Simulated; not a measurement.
# Pt4Sn4Hf4, a composed functional: a self-consistent calculation at fixed positions

Program: an electronic-structure code (development build), plane waves with its own PAW datasets. The cell is strained, with displaced atoms. It was generated, and needn't be a real material.

## Input

Lengths are in Å, energies in eV and positions fractional. Keys for the starting density, mixing and convergence are left out.

```yaml
crystal:
  lattice:
    - [-3.040543, 0.087727, 3.102297]
    - [3.189842, -6.38843, 3.076143]
    - [3.030318, 6.40436, 3.267526]
  atoms:
    - { symbol: Pt, position: [0.000495, 0.249621, 0.749016] }
    - { symbol: Pt, position: [0.009552, 0.7516, 0.253918] }
    - { symbol: Pt, position: [0.495857, 0.255281, 0.253128] }
    - { symbol: Pt, position: [0.482392, 0.746495, 0.735984] }
    - { symbol: Sn, position: [0.992527, 0.994529, 0.999319] }
    - { symbol: Sn, position: [0.005687, 0.494938, 0.501285] }
    - { symbol: Sn, position: [0.485467, 0.998978, 0.493268] }
    - { symbol: Sn, position: [0.490514, 0.493588, 0.99695] }
    - { symbol: Hf, position: [0.002538, 0.126826, 0.376706] }
    - { symbol: Hf, position: [0.003141, 0.626859, 0.881463] }
    - { symbol: Hf, position: [0.501484, 0.130574, 0.871222] }
    - { symbol: Hf, position: [0.501352, 0.623488, 0.375797] }
kpoints:
  mp_grid: { grid: [4, 3, 3], shift: [0.5, 0.5, 0.0] }
magnetization:
  spin_polarized: false
scf:
  occupations: { method: fermi_dirac }
  lower_state_search: "off"
hamiltonian:
  pseudopotentials: { kind: paw }
  xc: { exchange: rpbe, correlation: pbe }
basis:
  ecutwfc: 420
```

## Result

- Free energy: -137214.2824 eV per cell, -11434.5235 eV per atom (its zero depends on the PAW datasets)
- Energy extrapolated to zero smearing: -137214.1679 eV per cell
- Valence electrons: 232
- k-points at the start of the run: 18
- Spin: not polarised

Electrons near each atom are the smooth valence density's integral over a sphere (radii in Å: Pt 1.40, Sn 1.40, Hf 1.40). The spheres may overlap, only waves up to 11 Å⁻¹ are summed, and the values aren't ionic charges.

| Atom | Electrons |
|---|---|
| Pt 1 | 17.12 |
| Pt 2 | 17.10 |
| Pt 3 | 17.10 |
| Pt 4 | 17.08 |
| Sn 5 | 12.53 |
| Sn 6 | 12.56 |
| Sn 7 | 12.57 |
| Sn 8 | 12.59 |
| Hf 9 | 24.36 |
| Hf 10 | 24.30 |
| Hf 11 | 24.30 |
| Hf 12 | 24.36 |

Long-wave Fourier components of the smooth valence density, as the integral over the cell of the density times exp(-iG·r), in electrons:

| h k l | d, Å | Re | Im |
|---|---|---|---|
| 0 0 1 | 7.305 | -2.27 | -0.23 |
| 0 1 0 | 7.285 | -1.46 | -1.13 |
| 0 1 -1 | 6.393 | -1.73 | -0.39 |
| 0 1 1 | 4.441 | 0.14 | -0.23 |
| 1 0 0 | 4.340 | 0.11 | -4.65 |
| 0 1 -2 | 3.847 | -3.76 | 1.46 |
| 0 2 -1 | 3.838 | -1.15 | 2.14 |
| 1 0 1 | 3.797 | 2.13 | 0.87 |
| 1 -1 0 | 3.739 | -0.32 | -0.42 |
| 1 1 0 | 3.719 | 3.39 | 1.59 |
| 1 0 -1 | 3.669 | 1.40 | 1.53 |
| 1 -1 1 | 3.659 | -13.5 | -78.6 |
| 0 0 2 | 3.652 | -11.4 | 77.5 |
| 0 2 0 | 3.642 | -14.8 | -75.0 |

This state isn't known to be the ground state.
